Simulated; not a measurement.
# ZnCa2C2, a composed functional: a self-consistent calculation at fixed positions

Program: an electronic-structure code (development build), plane waves with its own PAW datasets. The cell is a known structure type with other elements put in, at an estimated volume. It was generated, and needn't be a real material.

## Input

Lengths are in Å, energies in eV and positions fractional. Keys for the starting density, mixing and convergence are left out.

```yaml
crystal:
  lattice:
    - [0.0, 3.55828, 0.0]
    - [3.55828, 0.0, 0.0]
    - [1.77914, 1.77914, -6.284606]
  atoms:
    - { symbol: Zn, position: [0.0, 0.0, 0.0] }
    - { symbol: Ca, position: [0.336, 0.336, 0.328] }
    - { symbol: Ca, position: [0.664, 0.664, 0.672] }
    - { symbol: C, position: [0.1455, 0.1455, 0.709] }
    - { symbol: C, position: [0.8545, 0.8545, 0.291] }
kpoints:
  mp_grid: { grid: [5, 5, 3], shift: [0.0, 0.0, 0.0] }
magnetization:
  spin_polarized: false
scf:
  occupations: { method: fermi_dirac }
  lower_state_search: "off"
hamiltonian:
  pseudopotentials: { kind: paw }
  xc: { exchange: { rpw86: 0.26, b88: 0.74 }, correlation: vwn5 }
basis:
  ecutwfc: 420
```

## Result

- Free energy: -7573.3035 eV per cell, -1514.6607 eV per atom (its zero depends on the PAW datasets)
- Energy extrapolated to zero smearing: -7573.2305 eV per cell
- Valence electrons: 40
- k-points at the start of the run: 24
- Spin: not polarised

Electrons near each atom are the smooth valence density's integral over a sphere (radii in Å: Zn 1.40, Ca 1.40, C 1.06). The spheres may overlap, only waves up to 11 Å⁻¹ are summed, and the values aren't ionic charges.

| Atom | Electrons |
|---|---|
| Zn 1 | 12.09 |
| Ca 2 | 8.73 |
| Ca 3 | 8.73 |
| C 4 | 3.77 |
| C 5 | 3.77 |

Long-wave Fourier components of the smooth valence density, as its integral over the cell times exp(-iG·r), in electrons:

| h k l | d, Å | Re | Im |
|---|---|---|---|
| 0 0 1 | 6.285 | 0.94 | 0.00 |
| 0 1 0 | 3.424 | 6.06 | 0.00 |
| 0 1 1 | 3.424 | 6.06 | 0.00 |
| 1 0 0 | 3.424 | 6.06 | 0.00 |
| 1 0 1 | 3.424 | 6.06 | 0.00 |
| 0 0 2 | 3.142 | -2.59 | 0.00 |
| 0 1 2 | 2.712 | 14.3 | 0.00 |
| 0 1 -1 | 2.712 | 14.3 | 0.00 |
| 1 0 2 | 2.712 | 14.3 | 0.00 |
| 1 0 -1 | 2.712 | 14.3 | 0.00 |
| 1 1 1 | 2.516 | 21.1 | 0.00 |
| 1 -1 0 | 2.516 | 21.1 | 0.00 |
| 1 1 0 | 2.336 | 1.99 | 0.00 |
| 1 1 2 | 2.336 | 1.99 | 0.00 |

This state isn't known to be the ground state.
